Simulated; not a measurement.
# Na2FeMoO6, revPBE0: a self-consistent calculation at fixed positions

Program: an electronic-structure code (development build), plane waves with its own PAW datasets. The cell is a known structure type with other elements put in, at an estimated volume. It was generated, and needn't be a real material.

## Input

Lengths are in Å, energies in eV and positions fractional. Keys for the starting density, mixing and convergence are left out.

```yaml
crystal:
  lattice:
    - [0.0, 3.695069, 3.695069]
    - [3.695069, 0.0, 3.695069]
    - [3.695069, 3.695069, 0.0]
  atoms:
    - { symbol: Na, position: [0.25, 0.25, 0.25] }
    - { symbol: Na, position: [0.75, 0.75, 0.75] }
    - { symbol: Fe, position: [0.5, 0.5, 0.5] }
    - { symbol: Mo, position: [0.0, 0.0, 0.0] }
    - { symbol: O, position: [0.7568, 0.2432, 0.2432] }
    - { symbol: O, position: [0.2432, 0.7568, 0.2432] }
    - { symbol: O, position: [0.2432, 0.7568, 0.7568] }
    - { symbol: O, position: [0.7568, 0.2432, 0.7568] }
    - { symbol: O, position: [0.2432, 0.2432, 0.7568] }
    - { symbol: O, position: [0.7568, 0.7568, 0.2432] }
kpoints:
  mp_grid: { grid: [3, 3, 3], shift: [0, 0, 0] }
magnetization:
  spin_polarized: false
scf:
  occupations: { method: gaussian, width: 0.1682 }
hamiltonian:
  pseudopotentials: { kind: paw }
  xc: revpbe0
basis:
  ecutwfc: 420
```

## Result

The hybrid ran on the mesh above. Its free energy and density were then corrected to a 4×4×4 mesh, by adding the change that a revPBE run showed between the two meshes.

- Free energy: -15826.4386 eV per cell, -1582.6439 eV per atom (its zero depends on the PAW datasets)
- Valence electrons: 84
- k-points at the start of the run: 4
- Spin: not polarised

Electrons near each atom are the smooth valence density's integral over a sphere (radii in Å: Na 1.40, Fe 1.40, Mo 1.40, O 0.95). The spheres may overlap, only waves up to 11 Å⁻¹ are summed, and the values aren't ionic charges.

| Atom | Electrons |
|---|---|
| Na 1 | 8.31 |
| Na 2 | 8.31 |
| Fe 3 | 16.94 |
| Mo 4 | 15.22 |
| O 5 | 5.85 |
| O 6 | 5.85 |
| O 7 | 5.85 |
| O 8 | 5.85 |
| O 9 | 5.85 |
| O 10 | 5.85 |

Long-wave Fourier components of the smooth valence density, as its integral over the cell times exp(-iG·r), in electrons:

| h k l | d, Å | Re | Im |
|---|---|---|---|
| 0 0 1 | 4.267 | -1.91 | 0.00 |
| 0 1 0 | 4.267 | -1.91 | 0.00 |
| 1 0 0 | 4.267 | -1.91 | 0.00 |
| 1 1 1 | 4.267 | -1.91 | 0.00 |
| 0 1 1 | 3.695 | 17.0 | 0.00 |
| 1 0 1 | 3.695 | 17.0 | 0.00 |
| 1 1 0 | 3.695 | 17.0 | 0.00 |
| 0 1 -1 | 2.613 | 21.1 | 0.00 |
| 1 0 -1 | 2.613 | 21.1 | 0.00 |
| 1 1 2 | 2.613 | 21.1 | 0.00 |
| 1 2 1 | 2.613 | 21.1 | 0.00 |
| 1 -1 0 | 2.613 | 21.1 | 0.00 |
| 2 1 1 | 2.613 | 21.1 | 0.00 |
| 0 1 2 | 2.228 | -4.36 | 0.00 |

This state isn't known to be the ground state.
